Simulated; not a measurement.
# Fe2Ag2S2, r2SCAN: a self-consistent calculation at fixed positions

Program: an electronic-structure code (development build), plane waves with its own PAW datasets. The cell is a known structure type with other elements put in, at an estimated volume. It was generated, and needn't be a real material.

## Input

Lengths are in Å, energies in eV and positions fractional. Keys for the starting density, mixing and convergence are left out.

```yaml
crystal:
  lattice:
    - [2.00996173, 3.2766488, 0.0]
    - [2.00996173, -3.2766488, 0.0]
    - [0.0, 0.0, -7.89029993]
  atoms:
    - { symbol: Fe, position: [0.4328, 0.5672, 0.7514] }
    - { symbol: Fe, position: [0.5672, 0.4328, 0.2514] }
    - { symbol: Ag, position: [0.995, 0.005, 0.5] }
    - { symbol: Ag, position: [0.005, 0.995, 0.0] }
    - { symbol: S, position: [0.7859, 0.2141, 0.7516] }
    - { symbol: S, position: [0.2141, 0.7859, 0.2516] }
kpoints:
  mp_grid: { grid: [5, 5, 3], shift: [0.5, 0.5, 0.0] }
magnetization:
  spin_polarized: false
scf:
  occupations: { method: cold, width: 0.1797 }
  lower_state_search: "off"
hamiltonian:
  pseudopotentials: { kind: paw }
  xc: r2scan
basis:
  ecutwfc: 500
```

## Result

- Free energy: -25988.3737 eV per cell, -4331.3956 eV per atom (its zero depends on the PAW datasets)
- Energy extrapolated to zero smearing: -25988.3887 eV per cell
- Valence electrons: 82
- k-points at the start of the run: 18
- Spin: not polarised

Electrons near each atom are the smooth valence density's integral over a sphere (radii in Å: Fe 1.40, Ag 1.40, S 1.32). The spheres may overlap, only waves up to 11 Å⁻¹ are summed, and the values aren't ionic charges.

| Atom | Electrons |
|---|---|
| Fe 1 | 15.79 |
| Fe 2 | 15.79 |
| Ag 3 | 18.12 |
| Ag 4 | 18.12 |
| S 5 | 5.62 |
| S 6 | 5.62 |

Long-wave Fourier components of the smooth valence density, as its integral over the cell times exp(-iG·r), in electrons:

| h k l | d, Å | Re | Im |
|---|---|---|---|
| 0 0 2 | 3.945 | -3.65 | 0.60 |
| 0 1 0 | 3.427 | 6.44 | 0.00 |
| 1 0 0 | 3.427 | 6.44 | 0.00 |
| 1 -1 0 | 3.277 | 37.4 | 0.00 |
| 0 1 1 | 3.143 | -4.20 | 0.85 |
| 0 1 -1 | 3.143 | 4.20 | 0.85 |
| 1 0 1 | 3.143 | 4.20 | -0.85 |
| 1 0 -1 | 3.143 | -4.20 | -0.85 |
| 1 -1 1 | 3.026 | -19.5 | -1.42 |
| 1 -1 -1 | 3.026 | 19.5 | -1.42 |
| 0 1 2 | 2.587 | 40.5 | -0.32 |
| 0 1 -2 | 2.587 | 40.5 | 0.32 |
| 1 0 2 | 2.587 | 40.5 | -0.32 |
| 1 0 -2 | 2.587 | 40.5 | 0.32 |

This state isn't known to be the ground state.
